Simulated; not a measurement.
# P4K4Pd2, r2SCAN: a self-consistent calculation at fixed positions

Program: an electronic-structure code (development build), plane waves with its own PAW datasets. The cell is a slab in vacuum. It was generated, and needn't be a real material.

## Input

Lengths are in Å, energies in eV and positions fractional. Keys for the starting density, mixing and convergence are left out.

```yaml
crystal:
  lattice:
    - [7.429464, 0.0, 0.0]
    - [-0.280042, 5.974186, 0.0]
    - [0.0, 0.0, 21.98025229]
  atoms:
    - { symbol: P, position: [0.963695, 0.742868, 0.49276723] }
    - { symbol: P, position: [0.542897, 0.193342, 0.60925891] }
    - { symbol: P, position: [0.326425, 0.226861, 0.42730211] }
    - { symbol: P, position: [0.814798, 0.772138, 0.38671076] }
    - { symbol: K, position: [0.336173, 0.731515, 0.50925747] }
    - { symbol: K, position: [0.103782, 0.18173, 0.5689878] }
    - { symbol: Pd, position: [0.023644, 0.991078, 0.40721752] }
    - { symbol: Pd, position: [0.10787, 0.553477, 0.39809354] }
    - { symbol: K, position: [0.909514, 0.716362, 0.61328924] }
    - { symbol: K, position: [0.60303, 0.253783, 0.48949575] }
kpoints:
  mp_grid: { grid: [3, 3, 1], shift: [0.5, 0.5, 0.0] }
magnetization:
  spin_polarized: false
scf:
  occupations: { method: cold, width: 0.0137 }
  lower_state_search: "off"
hamiltonian:
  pseudopotentials: { kind: paw }
  xc: r2scan
efield:
  axis: 3
  dipole_correction: true
basis:
  ecutwfc: 500
```

## Result

- Free energy: -23172.5208 eV per cell, -2317.2521 eV per atom (its zero depends on the PAW datasets)
- Energy extrapolated to zero smearing: -23172.5205 eV per cell
- Valence electrons: 92
- k-points at the start of the run: 5
- Spin: not polarised

Electrons near each atom are the smooth valence density's integral over a sphere (radii in Å: P 1.39, K 1.40, Pd 1.40). The spheres may overlap, only waves up to 11 Å⁻¹ are summed, and the values aren't ionic charges.

| Atom | Electrons |
|---|---|
| P 1 | 4.42 |
| P 2 | 4.05 |
| P 3 | 4.25 |
| P 4 | 4.68 |
| K 5 | 7.88 |
| K 6 | 7.83 |
| Pd 7 | 17.53 |
| Pd 8 | 17.08 |
| K 9 | 7.87 |
| K 10 | 8.01 |

Long-wave Fourier components of the smooth valence density, as its integral over the cell times exp(-iG·r), in electrons:

| h k l | d, Å | Re | Im |
|---|---|---|---|
| 0 0 1 | 21.980 | -78.5 | -13.6 |
| 0 0 2 | 10.990 | 44.4 | 22.1 |
| 1 0 0 | 7.421 | 31.1 | -13.2 |
| 0 0 3 | 7.327 | -5.61 | -22.4 |
| 1 0 1 | 7.031 | -32.0 | -0.86 |
| 1 0 -1 | 7.031 | -16.9 | 25.0 |
| 1 0 2 | 6.150 | 18.7 | 11.4 |
| 1 0 -2 | 6.150 | -4.19 | -28.7 |
| 0 1 0 | 5.974 | 3.75 | 6.42 |
| 0 1 1 | 5.765 | 0.59 | -3.68 |
| 0 1 -1 | 5.765 | -7.82 | -5.29 |
| 0 0 4 | 5.495 | -22.2 | 14.8 |
| 0 1 2 | 5.249 | -3.37 | -1.08 |
| 0 1 -2 | 5.249 | 9.57 | 0.87 |

This state isn't known to be the ground state.
